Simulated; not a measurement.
# Cr2Mn4O8, PBE: a self-consistent calculation at fixed positions

Program: an electronic-structure code (development build), plane waves with its own PAW datasets. The cell is a known structure type with other elements put in, at an estimated volume. It was generated, and needn't be a real material.

## Input

Lengths are in Å, energies in eV and positions fractional. Keys for the starting density, mixing and convergence are left out.

```yaml
crystal:
  lattice:
    - [0.0, 4.11091961, 4.11091961]
    - [4.11091961, 0.0, 4.11091961]
    - [4.11091961, 4.11091961, 0.0]
  atoms:
    - { symbol: Cr, position: [0.375, 0.375, 0.375], spin: 3.0 }
    - { symbol: Cr, position: [0.625, 0.625, 0.625], spin: 3.0 }
    - { symbol: Mn, position: [0.0, 0.0, 0.0], spin: 4.5 }
    - { symbol: Mn, position: [0.5, 0.0, 0.0], spin: 4.5 }
    - { symbol: Mn, position: [0.0, 0.0, 0.5], spin: 4.5 }
    - { symbol: Mn, position: [0.0, 0.5, 0.0], spin: 4.5 }
    - { symbol: O, position: [0.23872, 0.23872, 0.23872] }
    - { symbol: O, position: [0.21615, 0.76128, 0.76128] }
    - { symbol: O, position: [0.23872, 0.23872, 0.78386] }
    - { symbol: O, position: [0.76128, 0.21615, 0.76128] }
    - { symbol: O, position: [0.78386, 0.23872, 0.23872] }
    - { symbol: O, position: [0.76128, 0.76128, 0.76128] }
    - { symbol: O, position: [0.23872, 0.78386, 0.23872] }
    - { symbol: O, position: [0.76128, 0.76128, 0.21615] }
kpoints:
  mp_grid: { grid: [4, 4, 4], shift: [0.0, 0.0, 0.0] }
magnetization:
  spin_polarized: true
scf:
  occupations: { method: fermi_dirac }
hamiltonian:
  pseudopotentials: { kind: paw }
  xc: pbe
basis:
  ecutwfc: 420
```

## Result

- Free energy: -26891.4442 eV per cell, -1920.8174 eV per atom (its zero depends on the PAW datasets)
- Energy extrapolated to zero smearing: -26891.3257 eV per cell
- Valence electrons: 136
- k-points at the start of the run: 8
- Spin: collinear
- Total spin moment of the cell: about -0.1 μB

Electrons near each atom are the smooth valence density's integral over a sphere (radii in Å: Cr 1.40, Mn 1.40, O 0.95). The spheres may overlap, only waves up to 11 Å⁻¹ are summed, and the values aren't ionic charges. The spin moments are the program's own, from other spheres that don't overlap.

| Atom | Electrons | Spin moment, μB |
|---|---|---|
| Cr 1 | 13.87 | 2.67 |
| Cr 2 | 13.87 | 2.67 |
| Mn 3 | 15.47 | -1.52 |
| Mn 4 | 15.47 | -1.52 |
| Mn 5 | 15.47 | -1.52 |
| Mn 6 | 15.47 | -1.52 |
| O 7 | 5.76 | -0.03 |
| O 8 | 5.76 | -0.03 |
| O 9 | 5.76 | -0.03 |
| O 10 | 5.76 | -0.03 |
| O 11 | 5.76 | -0.03 |
| O 12 | 5.76 | -0.03 |
| O 13 | 5.76 | -0.03 |
| O 14 | 5.76 | -0.03 |

Long-wave Fourier components of the smooth valence density, as its integral over the cell times exp(-iG·r), in electrons:

| h k l | d, Å | Re | Im |
|---|---|---|---|
| 0 0 1 | 4.747 | 13.4 | 0.00 |
| 0 1 0 | 4.747 | 13.4 | 0.00 |
| 1 0 0 | 4.747 | 13.4 | 0.00 |
| 1 1 1 | 4.747 | -13.4 | 0.00 |
| 0 1 -1 | 2.907 | 19.0 | 0.00 |
| 1 0 -1 | 2.907 | 19.0 | 0.00 |
| 1 1 2 | 2.907 | -19.0 | 0.00 |
| 1 2 1 | 2.907 | -19.0 | 0.00 |
| 1 -1 0 | 2.907 | 19.0 | 0.00 |
| 2 1 1 | 2.907 | -19.0 | 0.00 |
| 0 1 2 | 2.479 | 28.7 | 0.00 |
| 0 2 1 | 2.479 | 28.7 | 0.00 |
| 1 0 2 | 2.479 | 28.7 | 0.00 |
| 1 1 -1 | 2.479 | -28.7 | 0.00 |

This state isn't known to be the ground state.
